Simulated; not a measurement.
# Al2S4Hg, HSE06: a self-consistent calculation at fixed positions

Program: an electronic-structure code (development build), plane waves with its own PAW datasets. The cell is a crystal's, with a point defect. It was generated, and needn't be a real material.

## Input

Lengths are in Å, energies in eV and positions fractional. Keys for the starting density, mixing and convergence are left out.

```yaml
crystal:
  lattice:
    - [0.121231, 5.359393, 0.12854]
    - [5.398821, 0.121231, 0.114477]
    - [2.652328, 2.619384, -5.049492]
  atoms:
    - { symbol: Al, position: [0.758554, 0.252589, 0.497666] }
    - { symbol: S, position: [0.991168, 0.996141, 0.00093] }
    - { symbol: Hg, position: [0.390551, 0.414402, 0.73849] }
    - { symbol: S, position: [0.579254, 0.104501, 0.282566] }
    - { symbol: S, position: [0.874648, 0.875406, 0.699382] }
    - { symbol: S, position: [0.148403, 0.610857, 0.269383] }
    - { symbol: Al, position: [0.525719, 0.508432, 0.980854] }
kpoints:
  mp_grid: { grid: [2, 2, 2], shift: [0, 0, 0] }
magnetization:
  spin_polarized: false
scf:
  occupations: { method: fermi_dirac, width: 0.0157 }
hamiltonian:
  pseudopotentials: { kind: paw }
  xc: hse06
basis:
  ecutwfc: 420
```

## Result

The hybrid ran on the mesh above. Its free energy and density were then corrected to a 4×4×4 mesh, by adding the change that a PBE run showed between the two meshes.

- Free energy: -18501.5806 eV per cell, -2643.0829 eV per atom (its zero depends on the PAW datasets)
- Valence electrons: 50
- k-points at the start of the run: 8
- Spin: not polarised

Electrons near each atom are the smooth valence density's integral over a sphere (radii in Å: Al 1.40, S 1.32, Hg 1.40). The spheres may overlap, only waves up to 11 Å⁻¹ are summed, and the values aren't ionic charges.

| Atom | Electrons |
|---|---|
| Al 1 | 2.54 |
| S 2 | 5.15 |
| Hg 3 | 18.87 |
| S 4 | 5.31 |
| S 5 | 5.46 |
| S 6 | 5.30 |
| Al 7 | 2.69 |

Long-wave Fourier components of the smooth valence density, as its integral over the cell times exp(-iG·r), in electrons:

| h k l | d, Å | Re | Im |
|---|---|---|---|
| 0 0 1 | 5.163 | 0.30 | 12.3 |
| 0 1 0 | 4.861 | -8.05 | -6.49 |
| 1 0 0 | 4.843 | -7.95 | -6.76 |
| 0 1 1 | 4.702 | 8.08 | -9.77 |
| 1 0 1 | 4.664 | 8.97 | -9.91 |
| 1 1 1 | 3.884 | -7.01 | 3.23 |
| 1 -1 0 | 3.718 | 14.6 | 2.45 |
| 1 1 0 | 3.201 | 7.47 | 21.0 |
| 1 -1 -1 | 3.023 | 4.27 | -20.2 |
| 1 1 2 | 3.014 | 1.68 | -19.2 |
| 1 -1 1 | 3.011 | 0.99 | 20.1 |
| 1 0 -1 | 2.958 | -2.61 | 6.97 |
| 0 1 -1 | 2.956 | -2.59 | 9.32 |
| 0 1 2 | 2.849 | 11.1 | 4.91 |

This state isn't known to be the ground state.
